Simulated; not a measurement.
# Pa4, r2SCAN: a self-consistent calculation at fixed positions

Program: an electronic-structure code (development build), plane waves with its own PAW datasets. The cell is a known structure type with other elements put in, at an estimated volume. It was generated, and needn't be a real material.

## Input

Lengths are in Å, energies in eV and positions fractional. Keys for the starting density, mixing and convergence are left out.

```yaml
crystal:
  lattice:
    - [1.670482, 2.893357, 0.0]
    - [-1.670482, 2.893357, 0.0]
    - [0.0, 0.0, 10.819181]
  atoms:
    - { symbol: Pa, position: [0.0, 0.0, 0.0] }
    - { symbol: Pa, position: [0.0, 0.0, 0.5] }
    - { symbol: Pa, position: [0.33333, 0.33334, 0.75] }
    - { symbol: Pa, position: [0.66666, 0.66667, 0.25] }
kpoints:
  mp_grid: { grid: [6, 6, 2], shift: [0.0, 0.0, 0.0] }
magnetization:
  spin_polarized: false
scf:
  occupations: { method: methfessel_paxton, width: 0.0162 }
  lower_state_search: "off"
hamiltonian:
  pseudopotentials: { kind: paw }
  xc: r2scan
basis:
  ecutwfc: 500
```

## Result

- Free energy: -54629.8838 eV per cell, -13657.4710 eV per atom (its zero depends on the PAW datasets)
- Energy extrapolated to zero smearing: -54629.8838 eV per cell
- Valence electrons: 52
- k-points at the start of the run: 14
- Spin: not polarised

Electrons near each atom are the smooth valence density's integral over a sphere (radii in Å: Pa 1.40). The spheres may overlap, only waves up to 11 Å⁻¹ are summed, and the values aren't ionic charges.

| Atom | Electrons |
|---|---|
| Pa 1 | 9.90 |
| Pa 2 | 9.90 |
| Pa 3 | 9.90 |
| Pa 4 | 9.90 |

Long-wave Fourier components of the smooth valence density, as its integral over the cell times exp(-iG·r), in electrons:

| h k l | d, Å | Re | Im |
|---|---|---|---|
| 0 1 0 | 2.893 | 4.36 | 0.00 |
| 1 0 0 | 2.893 | 4.36 | 0.00 |
| 1 1 0 | 2.893 | 4.36 | 0.00 |
| 0 1 1 | 2.795 | 6.97 | 0.00 |
| 0 1 -1 | 2.795 | -6.97 | 0.00 |
| 1 0 1 | 2.795 | 6.97 | 0.00 |
| 1 0 -1 | 2.795 | -6.97 | 0.00 |
| 1 1 1 | 2.795 | -6.97 | 0.00 |
| 1 1 -1 | 2.795 | 6.97 | 0.00 |
| 0 0 4 | 2.705 | 14.8 | 0.00 |
| 0 1 2 | 2.551 | 9.75 | 0.00 |
| 0 1 -2 | 2.551 | 9.75 | 0.00 |
| 1 0 2 | 2.551 | 9.75 | 0.00 |
| 1 0 -2 | 2.551 | 9.75 | 0.00 |

This state isn't known to be the ground state.
